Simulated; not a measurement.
# Au5Ca, r2SCAN0: a self-consistent calculation at fixed positions

Program: an electronic-structure code (development build), plane waves with its own PAW datasets. The cell is strained, with displaced atoms. It was generated, and needn't be a real material.

## Input

Lengths are in Å, energies in eV and positions fractional. Keys for the starting density, mixing and convergence are left out.

```yaml
crystal:
  lattice:
    - [-0.028085, 3.85772, 3.821263]
    - [3.879103, -0.061171, 3.854348]
    - [3.909668, 3.921371, -0.091736]
  atoms:
    - { symbol: Au, position: [0.249737, 0.253788, 0.249248] }
    - { symbol: Ca, position: [0.992052, 0.078317, 0.966247] }
    - { symbol: Au, position: [0.602939, 0.632375, 0.589865] }
    - { symbol: Au, position: [0.14391, 0.541071, 0.671823] }
    - { symbol: Au, position: [0.629529, 0.631441, 0.122306] }
    - { symbol: Au, position: [0.655724, 0.091087, 0.580388] }
kpoints:
  mp_grid: { grid: [2, 2, 2], shift: [0, 0, 0] }
magnetization:
  spin_polarized: false
scf:
  occupations: { method: fermi_dirac }
hamiltonian:
  pseudopotentials: { kind: paw }
  xc: r2scan0
basis:
  ecutwfc: 500
```

## Result

The hybrid ran on the mesh above. Its free energy and density were then corrected to a 4×4×4 mesh, by adding the change that an r2SCAN run showed between the two meshes.

- Free energy: -67625.4925 eV per cell, -11270.9154 eV per atom (its zero depends on the PAW datasets)
- Valence electrons: 105
- k-points at the start of the run: 8
- Spin: not polarised

Electrons near each atom are the smooth valence density's integral over a sphere (radii in Å: Au 1.40, Ca 1.40). The spheres may overlap, only waves up to 11 Å⁻¹ are summed, and the values aren't ionic charges.

| Atom | Electrons |
|---|---|
| Au 1 | 17.75 |
| Ca 2 | 8.48 |
| Au 3 | 18.05 |
| Au 4 | 18.05 |
| Au 5 | 17.98 |
| Au 6 | 17.98 |

Long-wave Fourier components of the smooth valence density, as its integral over the cell times exp(-iG·r), in electrons:

| h k l | d, Å | Re | Im |
|---|---|---|---|
| 0 0 1 | 4.579 | -15.3 | 4.69 |
| 0 1 0 | 4.532 | -16.4 | -0.67 |
| 1 0 0 | 4.481 | -14.3 | 6.03 |
| 1 1 1 | 4.438 | -13.4 | -8.38 |
| 1 0 1 | 3.919 | 4.40 | 1.42 |
| 0 1 1 | 3.908 | -8.44 | -2.73 |
| 1 1 0 | 3.882 | -13.8 | -3.66 |
| 0 1 -1 | 2.803 | 11.1 | 2.86 |
| 1 0 -1 | 2.775 | 15.0 | -8.17 |
| 1 1 2 | 2.768 | 15.6 | -1.38 |
| 1 -1 0 | 2.767 | 18.2 | 15.9 |
| 1 2 1 | 2.734 | 14.1 | -6.45 |
| 2 1 1 | 2.715 | 16.7 | -5.43 |
| 1 0 2 | 2.385 | 6.80 | 34.5 |

This state isn't known to be the ground state.
